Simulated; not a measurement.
# Ag2Sb2Li4, r2SCAN: a self-consistent calculation at fixed positions

Program: an electronic-structure code (development build), plane waves with its own PAW datasets. The cell is strained, with displaced atoms. It was generated, and needn't be a real material.

## Input

Lengths are in Å, energies in eV and positions fractional. Keys for the starting density, mixing and convergence are left out.

```yaml
crystal:
  lattice:
    - [-3.175334, 6.338962, 3.177935]
    - [3.185088, 0.002536, 3.182617]
    - [3.175248, 3.16325, 0.012376]
  atoms:
    - { symbol: Ag, position: [0.375364, 0.13857, 0.736633] }
    - { symbol: Ag, position: [0.877539, 0.613501, 0.751621] }
    - { symbol: Sb, position: [0.998752, 0.001352, 0.00522] }
    - { symbol: Sb, position: [0.501025, 0.499406, 0.989898] }
    - { symbol: Li, position: [0.119315, 0.384466, 0.248692] }
    - { symbol: Li, position: [0.618422, 0.881185, 0.237209] }
    - { symbol: Li, position: [0.251706, 0.74887, 0.498305] }
    - { symbol: Li, position: [0.753126, 0.226047, 0.476512] }
kpoints:
  mp_grid: { grid: [3, 5, 5], shift: [0.5, 0.0, 0.0] }
magnetization:
  spin_polarized: false
scf:
  occupations: { method: fermi_dirac }
  lower_state_search: "off"
hamiltonian:
  pseudopotentials: { kind: paw }
  xc: r2scan
basis:
  ecutwfc: 500
```

## Result

- Free energy: -29030.2312 eV per cell, -3628.7789 eV per atom (its zero depends on the PAW datasets)
- Energy extrapolated to zero smearing: -29030.2307 eV per cell
- Valence electrons: 80
- k-points at the start of the run: 38
- Spin: not polarised

Electrons near each atom are the smooth valence density's integral over a sphere (radii in Å: Ag 1.40, Sb 1.40, Li 1.40). The spheres may overlap, only waves up to 11 Å⁻¹ are summed, and the values aren't ionic charges.

| Atom | Electrons |
|---|---|
| Ag 1 | 18.27 |
| Ag 2 | 18.29 |
| Sb 3 | 13.37 |
| Sb 4 | 13.36 |
| Li 5 | 2.85 |
| Li 6 | 2.86 |
| Li 7 | 2.74 |
| Li 8 | 2.75 |

Long-wave Fourier components of the smooth valence density, as the integral over the cell of the density times exp(-iG·r), in electrons:

| h k l | d, Å | Re | Im |
|---|---|---|---|
| 1 0 0 | 7.328 | 0.18 | 0.01 |
| 0 1 1 | 3.835 | 0.24 | -1.75 |
| 0 1 0 | 3.831 | -1.37 | -1.69 |
| 1 0 1 | 3.814 | 1.25 | 0.40 |
| 1 1 1 | 3.671 | 17.2 | -24.9 |
| 1 -1 0 | 3.667 | 16.3 | -24.0 |
| 2 0 0 | 3.664 | 17.5 | 24.7 |
| 0 0 1 | 3.652 | 15.7 | 24.4 |
| 1 -1 -1 | 3.178 | -7.73 | -0.03 |
| 1 1 0 | 3.175 | -7.58 | 0.66 |
| 2 0 1 | 3.166 | -7.57 | -0.46 |
| 2 1 1 | 2.916 | 0.94 | -0.44 |
| 2 -1 0 | 2.914 | -1.94 | -1.21 |
| 1 0 -1 | 2.906 | 0.40 | 1.75 |

This state isn't known to be the ground state.
